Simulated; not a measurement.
# LuMn6Ge6, PBE: a self-consistent calculation at fixed positions

Program: an electronic-structure code (development build), plane waves with its own PAW datasets. The cell is a slab in vacuum. It was generated, and needn't be a real material.

## Input

Lengths are in Å, energies in eV and positions fractional. Keys for the starting density, mixing and convergence are left out.

```yaml
crystal:
  lattice:
    - [8.289463, 0.0, 0.0]
    - [0.220003, 4.995248, 0.0]
    - [0.0, 0.0, 15.080578]
  atoms:
    - { symbol: Lu, position: [0.008024, 0.939402, 0.042746] }
    - { symbol: Mn, position: [0.268545, 0.447806, 0.044908] }
    - { symbol: Mn, position: [0.27591, 0.198872, 0.18814] }
    - { symbol: Mn, position: [0.284387, 0.691903, 0.189462] }
    - { symbol: Mn, position: [0.774773, 0.684118, 0.193526] }
    - { symbol: Mn, position: [0.778952, 0.190386, 0.194169] }
    - { symbol: Mn, position: [0.748239, 0.409384, 0.045597] }
    - { symbol: Ge, position: [0.526809, 0.939183, 0.239171] }
    - { symbol: Ge, position: [0.529947, 0.44642, 0.146643] }
    - { symbol: Ge, position: [0.032377, 0.945099, 0.238832] }
    - { symbol: Ge, position: [0.019992, 0.432835, 0.139355] }
    - { symbol: Ge, position: [0.352818, 0.932697, 0.048793] }
    - { symbol: Ge, position: [0.672384, 0.922844, 0.047889] }
kpoints:
  mp_grid: { grid: [2, 4, 1], shift: [0.0, 0.5, 0.0] }
magnetization:
  spin_polarized: false
scf:
  occupations: { method: methfessel_paxton, width: 0.2191 }
  lower_state_search: "off"
hamiltonian:
  pseudopotentials: { kind: paw }
  xc: pbe
basis:
  ecutwfc: 420
```

## Result

- Free energy: -63887.9623 eV per cell, -4914.4586 eV per atom (its zero depends on the PAW datasets)
- Energy extrapolated to zero smearing: -63887.9580 eV per cell
- Valence electrons: 199
- k-points at the start of the run: 4
- Spin: not polarised

Electrons near each atom are the smooth valence density's integral over a sphere (radii in Å: Lu 1.40, Mn 1.40, Ge 1.40). The spheres may overlap, only waves up to 11 Å⁻¹ are summed, and the values aren't ionic charges.

| Atom | Electrons |
|---|---|
| Lu 1 | 22.84 |
| Mn 2 | 14.48 |
| Mn 3 | 14.78 |
| Mn 4 | 14.79 |
| Mn 5 | 14.74 |
| Mn 6 | 14.75 |
| Mn 7 | 14.51 |
| Ge 8 | 12.95 |
| Ge 9 | 13.24 |
| Ge 10 | 12.95 |
| Ge 11 | 13.19 |
| Ge 12 | 13.04 |
| Ge 13 | 13.02 |

Long-wave Fourier components of the smooth valence density, as its integral over the cell times exp(-iG·r), in electrons:

| h k l | d, Å | Re | Im |
|---|---|---|---|
| 0 0 1 | 15.081 | 118 | -127 |
| 1 0 0 | 8.281 | 6.95 | 0.51 |
| 0 0 2 | 7.540 | -8.21 | -109 |
| 1 0 1 | 7.259 | 8.10 | -1.07 |
| 1 0 -1 | 7.259 | 6.70 | 0.36 |
| 1 0 2 | 5.575 | 7.38 | -3.79 |
| 1 0 -2 | 5.575 | 8.27 | 1.55 |
| 0 0 3 | 5.027 | -26.5 | -18.0 |
| 0 1 0 | 4.995 | 17.2 | 6.51 |
| 0 1 1 | 4.742 | 7.96 | -7.10 |
| 0 1 -1 | 4.742 | 1.47 | 10.7 |
| 1 1 0 | 4.363 | 12.1 | 0.18 |
| 1 0 3 | 4.297 | 5.08 | -5.05 |
| 1 0 -3 | 4.297 | 8.19 | 5.55 |

This state isn't known to be the ground state.
